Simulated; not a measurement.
# O3CoNdBr2N2Hf2, a composed functional: a self-consistent calculation at fixed positions

Program: an electronic-structure code (development build), plane waves with its own PAW datasets. The cell is a stack of two films. It was generated, and needn't be a real material.

## Input

Lengths are in Å, energies in eV and positions fractional. Keys for the starting density, mixing and convergence are left out.

```yaml
crystal:
  lattice:
    - [3.765949, -0.024682, -0.040346]
    - [0.026553, -3.954504, -0.010245]
    - [-0.143422, 0.033853, 13.162049]
  atoms:
    - { symbol: O, position: [0.839176, 0.782903, 0.207272] }
    - { symbol: O, position: [0.893205, 0.186941, 0.068367] }
    - { symbol: O, position: [0.293053, 0.679036, 0.073401] }
    - { symbol: Co, position: [0.897663, 0.726349, 0.069117] }
    - { symbol: Nd, position: [0.35701, 0.240491, 0.201995] }
    - { symbol: Br, position: [0.362527, 0.450953, 0.900646] }
    - { symbol: Br, position: [0.823469, 0.999696, 0.425749] }
    - { symbol: "N", position: [0.263391, 0.463149, 0.64099] }
    - { symbol: "N", position: [0.867218, 0.955693, 0.685081] }
    - { symbol: Hf, position: [0.850018, 0.496051, 0.727799] }
    - { symbol: Hf, position: [0.30753, 0.975044, 0.584717] }
kpoints:
  mp_grid: { grid: [5, 5, 2], shift: [0.5, 0.5, 0.5] }
magnetization:
  spin_polarized: false
scf:
  occupations: { method: fermi_dirac, width: 0.0403 }
  lower_state_search: standard
hamiltonian:
  pseudopotentials: { kind: paw }
  xc: { exchange: r2scan, correlation: pbe }
basis:
  ecutwfc: 500
```

## Result

- Free energy: -52003.3605 eV per cell, -4727.5782 eV per atom (its zero depends on the PAW datasets)
- Energy extrapolated to zero smearing: -52003.3242 eV per cell
- Valence electrons: 125
- k-points at the start of the run: 25
- Spin: not polarised

Electrons near each atom are the smooth valence density's integral over a sphere (radii in Å: O 0.95, Co 1.39, Nd 1.40, Br 1.40, N 1.02, Hf 1.40). The spheres may overlap, only waves up to 11 Å⁻¹ are summed, and the values aren't ionic charges.

| Atom | Electrons |
|---|---|
| O 1 | 5.65 |
| O 2 | 5.68 |
| O 3 | 6.00 |
| Co 4 | 18.58 |
| Nd 5 | 11.42 |
| Br 6 | 6.10 |
| Br 7 | 6.17 |
| N 8 | 5.16 |
| N 9 | 5.15 |
| Hf 10 | 24.40 |
| Hf 11 | 24.05 |

Long-wave Fourier components of the smooth valence density, as its integral over the cell times exp(-iG·r), in electrons:

| h k l | d, Å | Re | Im |
|---|---|---|---|
| 0 0 1 | 13.160 | 0.57 | 16.6 |
| 0 0 2 | 6.580 | -7.09 | -55.1 |
| 0 0 3 | 4.386 | 9.77 | -12.5 |
| 0 1 0 | 3.954 | -0.76 | 11.6 |
| 0 1 -1 | 3.792 | -23.3 | 21.1 |
| 0 1 1 | 3.782 | -19.1 | -6.17 |
| 1 0 0 | 3.765 | 17.3 | 1.34 |
| 1 0 -1 | 3.641 | 13.0 | 9.97 |
| 1 0 1 | 3.599 | 9.23 | 18.5 |
| 0 1 -2 | 3.397 | 12.1 | 20.4 |
| 0 1 2 | 3.382 | 35.0 | 1.66 |
| 1 0 -2 | 3.299 | 4.19 | -9.05 |
| 0 0 4 | 3.290 | -1.02 | -6.22 |
| 1 0 2 | 3.238 | -14.1 | -25.4 |

This state isn't known to be the ground state.
